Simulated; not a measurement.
# ZnLu, PBEsol: a self-consistent calculation at fixed positions

Program: an electronic-structure code (development build), plane waves with its own PAW datasets. The cell is a known structure type with other elements put in, then strained and with its atoms displaced. It was generated, and needn't be a real material.

## Input

Lengths are in Å, energies in eV and positions fractional. Keys for the starting density, mixing and convergence are left out.

```yaml
crystal:
  lattice:
    - [3.362426, -0.075072, 0.130245]
    - [-0.075072, 3.416982, 0.052955]
    - [0.130245, 0.052955, 3.400224]
  atoms:
    - { symbol: Zn, position: [0.966986, 0.983067, 0.998835] }
    - { symbol: Lu, position: [0.484286, 0.50891, 0.502384] }
kpoints:
  mp_grid: { grid: [5, 5, 5], shift: [0.5, 0.5, 0.0] }
magnetization:
  spin_polarized: false
scf:
  occupations: { method: fermi_dirac, width: 0.099 }
  lower_state_search: "off"
hamiltonian:
  pseudopotentials: { kind: paw }
  xc: pbesol
basis:
  ecutwfc: 420
```

## Result

- Free energy: -17892.9907 eV per cell, -8946.4953 eV per atom (its zero depends on the PAW datasets)
- Energy extrapolated to zero smearing: -17892.9687 eV per cell
- Valence electrons: 37
- k-points at the start of the run: 63
- Spin: not polarised

Electrons near each atom are the smooth valence density's integral over a sphere (radii in Å: Zn 1.40, Lu 1.40). The spheres may overlap, only waves up to 11 Å⁻¹ are summed, and the values aren't ionic charges.

| Atom | Electrons |
|---|---|
| Zn 1 | 11.41 |
| Lu 2 | 22.94 |

Long-wave Fourier components of the smooth valence density, as its integral over the cell times exp(-iG·r), in electrons:

| h k l | d, Å | Re | Im |
|---|---|---|---|
| 0 1 0 | 3.413 | -9.37 | 2.01 |
| 0 0 1 | 3.391 | -9.31 | 0.34 |
| 1 0 0 | 3.352 | -9.36 | 0.06 |
| 1 0 1 | 2.483 | 22.4 | 2.86 |
| 1 -1 0 | 2.449 | 22.2 | 3.05 |
| 0 1 1 | 2.447 | 22.3 | -0.22 |
| 0 1 -1 | 2.366 | 21.7 | 0.13 |
| 1 1 0 | 2.338 | 21.2 | 2.83 |
| 1 0 -1 | 2.296 | 21.0 | 3.02 |
| 1 -1 1 | 2.017 | -6.32 | -1.09 |
| 1 1 1 | 1.999 | -6.65 | 1.63 |
| 1 -1 -1 | 1.955 | -6.01 | -1.50 |
| 1 1 -1 | 1.859 | -6.01 | 1.10 |
| 0 2 0 | 1.706 | 15.7 | 0.00 |

This state isn't known to be the ground state.
